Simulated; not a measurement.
# Sn2Te2I2, PBE: a self-consistent calculation at fixed positions

Program: an electronic-structure code (development build), plane waves with its own PAW datasets. The cell is a known structure type with other elements put in, then strained and with its atoms displaced. It was generated, and needn't be a real material.

## Input

Lengths are in Å, energies in eV and positions fractional. Keys for the starting density, mixing and convergence are left out.

```yaml
crystal:
  lattice:
    - [7.395143, -0.024921, -0.061615]
    - [0.348033, 5.796154, 3.95561]
    - [-1.179601, -0.896136, 3.836273]
  atoms:
    - { symbol: Sn, position: [0.733516, 0.550862, 0.626518] }
    - { symbol: Sn, position: [0.214529, 0.512637, 0.378693] }
    - { symbol: Te, position: [0.163942, 0.231074, 0.027303] }
    - { symbol: Te, position: [0.973366, 0.748893, 0.09514] }
    - { symbol: I, position: [0.633695, 0.188828, 0.212203] }
    - { symbol: I, position: [0.354009, 0.889875, 0.794198] }
kpoints:
  mp_grid: { grid: [3, 3, 5], shift: [0.5, 0.0, 0.0] }
magnetization:
  spin_polarized: false
scf:
  occupations: { method: fermi_dirac }
  lower_state_search: "off"
hamiltonian:
  pseudopotentials: { kind: paw }
  xc: pbe
basis:
  ecutwfc: 420
```

## Result

- Free energy: -41030.4756 eV per cell, -6838.4126 eV per atom (its zero depends on the PAW datasets)
- Energy extrapolated to zero smearing: -41030.4111 eV per cell
- Valence electrons: 94
- k-points at the start of the run: 23
- Spin: not polarised

Electrons near each atom are the smooth valence density's integral over a sphere (radii in Å: Sn 1.40, Te 1.40, I 1.40). The spheres may overlap, only waves up to 11 Å⁻¹ are summed, and the values aren't ionic charges.

| Atom | Electrons |
|---|---|
| Sn 1 | 11.99 |
| Sn 2 | 12.73 |
| Te 3 | 14.05 |
| Te 4 | 14.57 |
| I 5 | 15.05 |
| I 6 | 15.07 |

Long-wave Fourier components of the smooth valence density, as its integral over the cell times exp(-iG·r), in electrons:

| h k l | d, Å | Re | Im |
|---|---|---|---|
| 1 0 0 | 6.984 | 3.39 | -10.3 |
| 0 1 0 | 6.550 | -4.85 | 0.53 |
| 1 1 0 | 5.195 | -9.83 | 3.74 |
| 1 -1 0 | 4.447 | -11.0 | -13.9 |
| 0 1 1 | 3.843 | 2.77 | -0.36 |
| 1 0 -1 | 3.797 | 6.01 | 0.35 |
| 1 -1 -1 | 3.794 | -0.84 | -8.62 |
| 0 0 1 | 3.668 | 12.4 | -7.97 |
| 2 0 0 | 3.492 | -16.2 | -11.9 |
| 2 1 0 | 3.300 | -15.5 | 18.8 |
| 0 2 0 | 3.275 | -10.2 | -5.88 |
| 1 2 0 | 3.159 | 6.02 | -4.68 |
| 2 0 -1 | 3.081 | 33.6 | 4.82 |
| 1 1 1 | 3.058 | 28.9 | -1.13 |

This state isn't known to be the ground state.
